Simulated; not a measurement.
# Pd4AgClBi2, r2SCAN: a self-consistent calculation at fixed positions

Program: an electronic-structure code (development build), plane waves with its own PAW datasets. The cell is a known structure type with other elements put in, at an estimated volume. It was generated, and needn't be a real material.

## Input

Lengths are in Å, energies in eV and positions fractional. Keys for the starting density, mixing and convergence are left out.

```yaml
crystal:
  lattice:
    - [3.966117, 0.0, 0.0]
    - [0.0, 3.966117, 0.0]
    - [0.0, 0.0, 9.154638]
  atoms:
    - { symbol: Pd, position: [0.5, 0.0, 0.846] }
    - { symbol: Pd, position: [0.0, 0.5, 0.846] }
    - { symbol: Pd, position: [0.5, 0.0, 0.154] }
    - { symbol: Pd, position: [0.0, 0.5, 0.154] }
    - { symbol: Ag, position: [0.0, 0.0, 0.0] }
    - { symbol: Cl, position: [0.0, 0.0, 0.5] }
    - { symbol: Bi, position: [0.5, 0.5, 0.7193] }
    - { symbol: Bi, position: [0.5, 0.5, 0.2807] }
kpoints:
  mp_grid: { grid: [5, 5, 2], shift: [0.0, 0.0, 0.0] }
magnetization:
  spin_polarized: false
scf:
  occupations: { method: fermi_dirac }
  lower_state_search: "off"
hamiltonian:
  pseudopotentials: { kind: paw }
  xc: r2scan
basis:
  ecutwfc: 500
```

## Result

- Free energy: -61444.2888 eV per cell, -7680.5361 eV per atom (its zero depends on the PAW datasets)
- Energy extrapolated to zero smearing: -61444.2550 eV per cell
- Valence electrons: 128
- k-points at the start of the run: 12
- Spin: not polarised

Electrons near each atom are the smooth valence density's integral over a sphere (radii in Å: Pd 1.40, Ag 1.40, Cl 1.28, Bi 1.40). The spheres may overlap, only waves up to 11 Å⁻¹ are summed, and the values aren't ionic charges.

| Atom | Electrons |
|---|---|
| Pd 1 | 18.13 |
| Pd 2 | 18.13 |
| Pd 3 | 18.13 |
| Pd 4 | 18.13 |
| Ag 5 | 19.06 |
| Cl 6 | 6.19 |
| Bi 7 | 13.65 |
| Bi 8 | 13.65 |

Long-wave Fourier components of the smooth valence density, as its integral over the cell times exp(-iG·r), in electrons:

| h k l | d, Å | Re | Im |
|---|---|---|---|
| 0 0 1 | 9.155 | 45.0 | 0.00 |
| 0 0 2 | 4.577 | -20.4 | 0.00 |
| 0 1 0 | 3.966 | -0.32 | 0.00 |
| 1 0 0 | 3.966 | -0.32 | 0.00 |
| 0 1 1 | 3.639 | 13.3 | 0.00 |
| 0 1 -1 | 3.639 | 13.3 | 0.00 |
| 1 0 1 | 3.639 | 13.3 | 0.00 |
| 1 0 -1 | 3.639 | 13.3 | 0.00 |
| 0 0 3 | 3.051 | -28.2 | 0.00 |
| 0 1 2 | 2.997 | 30.7 | 0.00 |
| 0 1 -2 | 2.997 | 30.7 | 0.00 |
| 1 0 2 | 2.997 | 30.7 | 0.00 |
| 1 0 -2 | 2.997 | 30.7 | 0.00 |
| 1 1 0 | 2.804 | -14.4 | 0.00 |

This state isn't known to be the ground state.
